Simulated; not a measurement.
# Cs4I4Ag4Cl4Ga, r2SCAN: a self-consistent calculation at fixed positions

Program: an electronic-structure code (development build), plane waves with its own PAW datasets. The cell is a crystal's, with a point defect. It was generated, and needn't be a real material.

## Input

Lengths are in Å, energies in eV and positions fractional. Keys for the starting density, mixing and convergence are left out.

```yaml
crystal:
  lattice:
    - [9.865029, 0.178409, -0.270069]
    - [2.321668, -8.088188, 0.100109]
    - [0.213498, 0.163509, -7.902721]
  atoms:
    - { symbol: Cs, position: [0.197466, 0.20283, 0.24899] }
    - { symbol: Cs, position: [0.689742, 0.206834, 0.261069] }
    - { symbol: Cs, position: [0.30616, 0.791402, 0.741575] }
    - { symbol: Cs, position: [0.798886, 0.792978, 0.750871] }
    - { symbol: I, position: [0.149575, 0.401574, 0.744708] }
    - { symbol: I, position: [0.657089, 0.388154, 0.74296] }
    - { symbol: I, position: [0.352175, 0.597649, 0.253103] }
    - { symbol: I, position: [0.850662, 0.596987, 0.252437] }
    - { symbol: Ag, position: [0.445105, 0.226519, 0.751181] }
    - { symbol: Ag, position: [0.933492, 0.230906, 0.755668] }
    - { symbol: Ag, position: [0.043808, 0.774857, 0.25194] }
    - { symbol: Ag, position: [0.548599, 0.763384, 0.260366] }
    - { symbol: Cl, position: [0.995222, 0.013856, 0.50187] }
    - { symbol: Cl, position: [0.497804, 0.006859, 0.486293] }
    - { symbol: Cl, position: [0.997654, 0.99183, 0.001803] }
    - { symbol: Cl, position: [0.501653, 0.995598, 0.005708] }
    - { symbol: Ga, position: [0.609303, 0.562689, 0.549756] }
kpoints:
  mp_grid: { grid: [2, 3, 3], shift: [0.5, 0.5, 0.5] }
magnetization:
  spin_polarized: false
scf:
  occupations: { method: fermi_dirac, width: 0.1309 }
  lower_state_search: "off"
hamiltonian:
  pseudopotentials: { kind: paw }
  xc: r2scan
basis:
  ecutwfc: 500
```

## Result

- Free energy: -91410.9605 eV per cell, -5377.1153 eV per atom (its zero depends on the PAW datasets)
- Energy extrapolated to zero smearing: -91410.8148 eV per cell
- Valence electrons: 221
- k-points at the start of the run: 9
- Spin: not polarised

Electrons near each atom are the smooth valence density's integral over a sphere (radii in Å: Cs 1.40, I 1.40, Ag 1.40, Cl 1.28, Ga 1.40). The spheres may overlap, only waves up to 11 Å⁻¹ are summed, and the values aren't ionic charges.

| Atom | Electrons |
|---|---|
| Cs 1 | 6.68 |
| Cs 2 | 6.69 |
| Cs 3 | 6.68 |
| Cs 4 | 6.68 |
| I 5 | 15.10 |
| I 6 | 15.41 |
| I 7 | 15.12 |
| I 8 | 15.11 |
| Ag 9 | 17.91 |
| Ag 10 | 17.96 |
| Ag 11 | 17.93 |
| Ag 12 | 17.97 |
| Cl 13 | 6.22 |
| Cl 14 | 6.23 |
| Cl 15 | 6.20 |
| Cl 16 | 6.20 |
| Ga 17 | 12.38 |

Long-wave Fourier components of the smooth valence density, as its integral over the cell times exp(-iG·r), in electrons:

| h k l | d, Å | Re | Im |
|---|---|---|---|
| 1 0 0 | 9.517 | -10.1 | 10.3 |
| 0 1 0 | 8.124 | -18.8 | 3.40 |
| 0 0 1 | 7.889 | -14.8 | 2.80 |
| 1 1 0 | 7.166 | 6.83 | -10.1 |
| 1 0 1 | 6.271 | 7.02 | -9.23 |
| 1 0 -1 | 5.894 | 13.7 | -5.35 |
| 0 1 -1 | 5.776 | -63.9 | -1.81 |
| 0 1 1 | 5.550 | 85.9 | -7.23 |
| 1 -1 0 | 5.512 | 9.27 | -3.39 |
| 1 1 1 | 5.338 | -3.36 | 12.6 |
| 1 1 -1 | 5.272 | -7.39 | 8.13 |
| 2 0 0 | 4.758 | 39.1 | -5.59 |
| 2 1 0 | 4.669 | 34.6 | 14.9 |
| 1 -1 1 | 4.660 | -9.52 | 1.23 |

This state isn't known to be the ground state.
